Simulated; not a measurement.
# Sn2S4, r2SCAN: a self-consistent calculation at fixed positions

Program: an electronic-structure code (development build), plane waves with its own PAW datasets. The cell is a known structure type with other elements put in, then strained and with its atoms displaced. It was generated, and needn't be a real material.

## Input

Lengths are in Å, energies in eV and positions fractional. Keys for the starting density, mixing and convergence are left out.

```yaml
crystal:
  lattice:
    - [3.51027, -0.001929, -0.02337]
    - [-1.756806, 2.945081, -0.00293]
    - [-0.125151, -0.090376, 18.731792]
  atoms:
    - { symbol: Sn, position: [0.628252, 0.305025, 0.256268] }
    - { symbol: Sn, position: [0.378096, 0.675579, 0.731871] }
    - { symbol: S, position: [0.018999, 0.03035, 0.171325] }
    - { symbol: S, position: [0.003906, 0.988335, 0.334663] }
    - { symbol: S, position: [0.963779, 0.990514, 0.66083] }
    - { symbol: S, position: [0.916239, 0.972893, 0.836842] }
kpoints:
  mp_grid: { grid: [6, 6, 1], shift: [0.5, 0.0, 0.0] }
magnetization:
  spin_polarized: false
scf:
  occupations: { method: fermi_dirac }
  lower_state_search: "off"
hamiltonian:
  pseudopotentials: { kind: paw }
  xc: r2scan
basis:
  ecutwfc: 500
```

## Result

- Free energy: -15699.6645 eV per cell, -2616.6108 eV per atom (its zero depends on the PAW datasets)
- Energy extrapolated to zero smearing: -15699.6458 eV per cell
- Valence electrons: 52
- k-points at the start of the run: 18
- Spin: not polarised

Electrons near each atom are the smooth valence density's integral over a sphere (radii in Å: Sn 1.40, S 1.32). The spheres may overlap, only waves up to 11 Å⁻¹ are summed, and the values aren't ionic charges.

| Atom | Electrons |
|---|---|
| Sn 1 | 12.42 |
| Sn 2 | 12.45 |
| S 3 | 5.38 |
| S 4 | 5.47 |
| S 5 | 5.60 |
| S 6 | 5.12 |

Long-wave Fourier components of the smooth valence density, as the integral over the cell of the density times exp(-iG·r), in electrons:

| h k l | d, Å | Re | Im |
|---|---|---|---|
| 0 0 1 | 18.730 | -2.32 | -0.31 |
| 0 0 2 | 9.365 | -36.1 | -1.69 |
| 0 0 3 | 6.243 | 5.26 | 1.76 |
| 0 0 4 | 4.683 | 11.2 | 3.10 |
| 0 0 5 | 3.746 | -6.01 | -1.99 |
| 0 0 6 | 3.122 | -3.55 | -3.62 |
| 1 -1 0 | 3.017 | 4.51 | 1.79 |
| 1 0 0 | 3.013 | -1.12 | 1.81 |
| 1 0 -1 | 2.983 | -8.90 | 1.33 |
| 1 -1 -1 | 2.981 | 16.3 | -1.02 |
| 1 -1 1 | 2.975 | -16.0 | 0.74 |
| 1 0 1 | 2.967 | 9.91 | -0.04 |
| 0 1 0 | 2.944 | 3.90 | -0.10 |
| 0 1 -1 | 2.913 | 15.5 | 0.28 |

This state isn't known to be the ground state.
